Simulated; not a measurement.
# Ta2S3Sn2, r2SCAN: a self-consistent calculation at fixed positions

Program: an electronic-structure code (development build), plane waves with its own PAW datasets. The cell is a crystal's, with a point defect. It was generated, and needn't be a real material.

## Input

Lengths are in Å, energies in eV and positions fractional. Keys for the starting density, mixing and convergence are left out.

```yaml
crystal:
  lattice:
    - [1.640706, 2.802898, 0.028921]
    - [-1.584614, 2.770513, -0.020349]
    - [0.259945, 0.02611, 16.975977]
  atoms:
    - { symbol: Ta, position: [0.268425, 0.340831, 0.249796] }
    - { symbol: Ta, position: [0.673487, 0.685283, 0.761275] }
    - { symbol: S, position: [0.027526, 0.992758, 0.150558] }
    - { symbol: S, position: [0.978883, 0.066462, 0.659688] }
    - { symbol: S, position: [0.94379, 0.012814, 0.336899] }
    - { symbol: Sn, position: [0.983565, 0.033166, 0.997228] }
    - { symbol: Sn, position: [0.017507, 0.01677, 0.504001] }
kpoints:
  mp_grid: { grid: [6, 6, 1], shift: [0.0, 0.0, 0.0] }
magnetization:
  spin_polarized: false
scf:
  occupations: { method: fermi_dirac }
  lower_state_search: "off"
hamiltonian:
  pseudopotentials: { kind: paw }
  xc: r2scan
total_charge: -1
basis:
  ecutwfc: 500
```

## Result

- Free energy: -34675.3318 eV per cell, -4953.6188 eV per atom (its zero depends on the PAW datasets)
- Energy extrapolated to zero smearing: -34675.3078 eV per cell
- Valence electrons: 73
- k-points at the start of the run: 20
- Spin: not polarised

Electrons near each atom are the smooth valence density's integral over a sphere (radii in Å: Ta 1.40, S 1.32, Sn 1.40). The spheres may overlap, only waves up to 11 Å⁻¹ are summed, and the values aren't ionic charges.

| Atom | Electrons |
|---|---|
| Ta 1 | 11.66 |
| Ta 2 | 11.05 |
| S 3 | 5.65 |
| S 4 | 5.58 |
| S 5 | 5.80 |
| Sn 6 | 12.22 |
| Sn 7 | 12.26 |

Long-wave Fourier components of the smooth valence density, as its integral over the cell times exp(-iG·r), in electrons:

| h k l | d, Å | Re | Im |
|---|---|---|---|
| 0 0 1 | 16.970 | -1.83 | -4.25 |
| 0 0 2 | 8.485 | -4.28 | -3.77 |
| 0 0 3 | 5.657 | 2.67 | 0.63 |
| 0 0 4 | 4.242 | 30.2 | -0.57 |
| 0 0 5 | 3.394 | 0.44 | 4.50 |
| 0 0 6 | 2.828 | 10.4 | 3.85 |
| 1 0 0 | 2.815 | 18.6 | -0.20 |
| 1 0 1 | 2.790 | -12.2 | -2.34 |
| 1 1 0 | 2.786 | 13.3 | -3.41 |
| 0 1 0 | 2.767 | 15.9 | -3.13 |
| 1 0 -1 | 2.765 | 9.73 | 4.47 |
| 1 1 1 | 2.751 | 7.91 | -0.16 |
| 1 1 -1 | 2.748 | -10.0 | 0.98 |
| 0 1 -1 | 2.741 | 8.14 | 0.95 |

This state isn't known to be the ground state.
